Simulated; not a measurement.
# F4GeAl2Ag4Sc2, PBE: a self-consistent calculation at fixed positions

Program: an electronic-structure code (development build), plane waves with its own PAW datasets. The cell is a stack of two films. It was generated, and needn't be a real material.

## Input

Lengths are in Å, energies in eV and positions fractional. Keys for the starting density, mixing and convergence are left out.

```yaml
crystal:
  lattice:
    - [4.906362, -0.041429, 0.036388]
    - [-2.002098, -4.329359, -0.023748]
    - [0.093455, 0.024471, 12.390828]
  atoms:
    - { symbol: F, position: [0.51653, 0.012679, 0.200351] }
    - { symbol: F, position: [0.013046, 0.836657, 0.079693] }
    - { symbol: F, position: [0.388099, 0.52931, 0.06039] }
    - { symbol: F, position: [0.070576, 0.557158, 0.267591] }
    - { symbol: Ge, position: [0.406471, 0.902184, 0.067588] }
    - { symbol: Al, position: [0.366888, 0.909208, 0.644068] }
    - { symbol: Al, position: [0.0317, 0.290698, 0.930966] }
    - { symbol: Ag, position: [0.362902, 0.906016, 0.427536] }
    - { symbol: Ag, position: [0.006675, 0.217923, 0.702851] }
    - { symbol: Ag, position: [0.682329, 0.562732, 0.569226] }
    - { symbol: Ag, position: [0.328822, 0.886886, 0.853874] }
    - { symbol: Sc, position: [0.043205, 0.272451, 0.506455] }
    - { symbol: Sc, position: [0.692509, 0.556666, 0.804847] }
kpoints:
  mp_grid: { grid: [4, 4, 2], shift: [0.0, 0.5, 0.0] }
magnetization:
  spin_polarized: false
scf:
  occupations: { method: fermi_dirac }
  lower_state_search: "off"
hamiltonian:
  pseudopotentials: { kind: paw }
  xc: pbe
basis:
  ecutwfc: 420
```

## Result

- Free energy: -43235.3173 eV per cell, -3325.7936 eV per atom (its zero depends on the PAW datasets)
- Energy extrapolated to zero smearing: -43235.2221 eV per cell
- Valence electrons: 146
- k-points at the start of the run: 16
- Spin: not polarised

Electrons near each atom are the smooth valence density's integral over a sphere (radii in Å: F 0.96, Ge 1.40, Al 1.40, Ag 1.40, Sc 1.40). The spheres may overlap, only waves up to 11 Å⁻¹ are summed, and the values aren't ionic charges.

| Atom | Electrons |
|---|---|
| F 1 | 6.71 |
| F 2 | 6.68 |
| F 3 | 6.74 |
| F 4 | 6.54 |
| Ge 5 | 14.16 |
| Al 6 | 1.93 |
| Al 7 | 1.75 |
| Ag 8 | 17.90 |
| Ag 9 | 18.18 |
| Ag 10 | 18.07 |
| Ag 11 | 18.18 |
| Sc 12 | 9.47 |
| Sc 13 | 9.40 |

Long-wave Fourier components of the smooth valence density, as its integral over the cell times exp(-iG·r), in electrons:

| h k l | d, Å | Re | Im |
|---|---|---|---|
| 0 0 1 | 12.390 | -7.52 | 20.6 |
| 0 0 2 | 6.195 | 9.96 | -10.0 |
| 1 0 0 | 4.470 | -11.5 | -20.6 |
| 0 1 0 | 4.346 | 11.9 | 18.5 |
| 1 0 1 | 4.221 | -23.0 | -3.59 |
| 1 0 -1 | 4.189 | 0.81 | -25.1 |
| 0 0 3 | 4.130 | -19.3 | -17.5 |
| 0 1 -1 | 4.106 | 0.66 | 24.2 |
| 0 1 1 | 4.096 | 25.7 | 7.20 |
| 1 -1 0 | 4.063 | -25.7 | -2.41 |
| 1 -1 1 | 3.878 | -12.6 | 17.3 |
| 1 -1 -1 | 3.844 | -7.89 | -23.6 |
| 1 0 2 | 3.646 | 2.32 | -15.5 |
| 1 0 -2 | 3.605 | -35.1 | 2.44 |

This state isn't known to be the ground state.
